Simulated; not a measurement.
# Ni5Sr, PBEsol: a self-consistent calculation at fixed positions

Program: an electronic-structure code (development build), plane waves with its own PAW datasets. The cell is a known structure type with other elements put in, then strained and with its atoms displaced. It was generated, and needn't be a real material.

## Input

Lengths are in Å, energies in eV and positions fractional. Keys for the starting density, mixing and convergence are left out.

```yaml
crystal:
  lattice:
    - [0.035647, 3.550321, 3.563561]
    - [3.546395, 0.020918, 3.57829]
    - [3.544885, 3.56354, 0.022428]
  atoms:
    - { symbol: Ni, position: [0.229456, 0.249664, 0.268168] }
    - { symbol: Sr, position: [0.958633, 0.056798, 0.048966] }
    - { symbol: Ni, position: [0.607999, 0.624412, 0.625884] }
    - { symbol: Ni, position: [0.115185, 0.63998, 0.59219] }
    - { symbol: Ni, position: [0.598485, 0.64225, 0.111317] }
    - { symbol: Ni, position: [0.627744, 0.130133, 0.664242] }
kpoints:
  mp_grid: { grid: [5, 5, 5], shift: [0.0, 0.5, 0.0] }
magnetization:
  spin_polarized: false
scf:
  occupations: { method: gaussian, width: 0.0167 }
  lower_state_search: "off"
hamiltonian:
  pseudopotentials: { kind: paw }
  xc: pbesol
basis:
  ecutwfc: 420
```

## Result

- Free energy: -32514.7650 eV per cell, -5419.1275 eV per atom (its zero depends on the PAW datasets)
- Energy extrapolated to zero smearing: -32514.7640 eV per cell
- Valence electrons: 100
- k-points at the start of the run: 63
- Spin: not polarised

Electrons near each atom are the smooth valence density's integral over a sphere (radii in Å: Ni 1.38, Sr 1.40). The spheres may overlap, only waves up to 11 Å⁻¹ are summed, and the values aren't ionic charges.

| Atom | Electrons |
|---|---|
| Ni 1 | 17.18 |
| Sr 2 | 8.35 |
| Ni 3 | 17.58 |
| Ni 4 | 17.64 |
| Ni 5 | 17.67 |
| Ni 6 | 17.64 |

Long-wave Fourier components of the smooth valence density, as its integral over the cell times exp(-iG·r), in electrons:

| h k l | d, Å | Re | Im |
|---|---|---|---|
| 1 1 1 | 4.123 | -16.3 | -7.33 |
| 0 1 0 | 4.091 | -13.8 | 5.83 |
| 0 0 1 | 4.089 | -15.4 | 5.43 |
| 1 0 0 | 4.068 | -15.4 | 5.80 |
| 1 1 0 | 3.560 | -5.26 | -2.37 |
| 1 0 1 | 3.546 | -18.9 | -0.89 |
| 0 1 1 | 3.527 | -4.18 | -2.27 |
| 1 2 1 | 2.519 | 15.7 | 1.80 |
| 2 1 1 | 2.515 | 15.2 | -4.21 |
| 1 1 2 | 2.513 | 12.7 | -9.37 |
| 0 1 -1 | 2.510 | 15.8 | -2.50 |
| 1 0 -1 | 2.493 | 14.7 | 9.82 |
| 1 -1 0 | 2.489 | 14.7 | 6.09 |
| 2 2 1 | 2.153 | 17.7 | -28.8 |

This state isn't known to be the ground state.
